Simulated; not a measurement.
# Ca2In4P4, PBE: a self-consistent calculation at fixed positions

Program: an electronic-structure code (development build), plane waves with its own PAW datasets. The cell is a known structure type with other elements put in, at an estimated volume. It was generated, and needn't be a real material.

## Input

Lengths are in Å, energies in eV and positions fractional. Keys for the starting density, mixing and convergence are left out.

```yaml
crystal:
  lattice:
    - [4.060993, 0.0, 0.0]
    - [-2.030496, 3.516928, 0.0]
    - [0.0, 0.0, 17.500593]
  atoms:
    - { symbol: Ca, position: [0.0, 0.0, 0.0] }
    - { symbol: Ca, position: [0.0, 0.0, 0.5] }
    - { symbol: In, position: [0.6667, 0.3333, 0.17155] }
    - { symbol: In, position: [0.3334, 0.6667, 0.67155] }
    - { symbol: In, position: [0.6667, 0.3333, 0.32845] }
    - { symbol: In, position: [0.3333, 0.6666, 0.82845] }
    - { symbol: P, position: [0.3333, 0.6667, 0.10706] }
    - { symbol: P, position: [0.6666, 0.3333, 0.60706] }
    - { symbol: P, position: [0.3333, 0.6667, 0.39294] }
    - { symbol: P, position: [0.6667, 0.3334, 0.89294] }
kpoints:
  mp_grid: { grid: [5, 5, 1], shift: [0.0, 0.0, 0.0] }
magnetization:
  spin_polarized: false
scf:
  occupations: { method: fermi_dirac, width: 0.0448 }
  lower_state_search: "off"
hamiltonian:
  pseudopotentials: { kind: paw }
  xc: pbe
basis:
  ecutwfc: 420
```

## Result

- Free energy: -29053.7740 eV per cell, -2905.3774 eV per atom (its zero depends on the PAW datasets)
- Energy extrapolated to zero smearing: -29053.7739 eV per cell
- Valence electrons: 92
- k-points at the start of the run: 9
- Spin: not polarised

Electrons near each atom are the smooth valence density's integral over a sphere (radii in Å: Ca 1.40, In 1.40, P 1.39). The spheres may overlap, only waves up to 11 Å⁻¹ are summed, and the values aren't ionic charges.

| Atom | Electrons |
|---|---|
| Ca 1 | 8.42 |
| Ca 2 | 8.42 |
| In 3 | 11.53 |
| In 4 | 11.53 |
| In 5 | 11.53 |
| In 6 | 11.53 |
| P 7 | 4.56 |
| P 8 | 4.56 |
| P 9 | 4.56 |
| P 10 | 4.56 |

Long-wave Fourier components of the smooth valence density, as its integral over the cell times exp(-iG·r), in electrons:

| h k l | d, Å | Re | Im |
|---|---|---|---|
| 0 0 2 | 8.750 | -4.36 | 0.00 |
| 0 0 4 | 4.375 | -12.1 | 0.00 |
| 0 1 0 | 3.517 | -9.59 | 0.00 |
| 1 0 0 | 3.517 | -9.59 | 0.00 |
| 1 -1 0 | 3.517 | -9.60 | 0.00 |
| 0 1 1 | 3.448 | -20.6 | -0.01 |
| 0 1 -1 | 3.448 | 20.6 | 0.00 |
| 1 0 1 | 3.448 | 20.6 | -0.01 |
| 1 0 -1 | 3.448 | -20.6 | 0.00 |
| 1 -1 1 | 3.448 | -20.6 | 0.01 |
| 1 -1 -1 | 3.448 | 20.6 | -0.01 |
| 0 1 2 | 3.263 | 20.0 | 0.00 |
| 0 1 -2 | 3.263 | 20.0 | 0.01 |
| 1 0 2 | 3.263 | 20.0 | 0.00 |

This state isn't known to be the ground state.
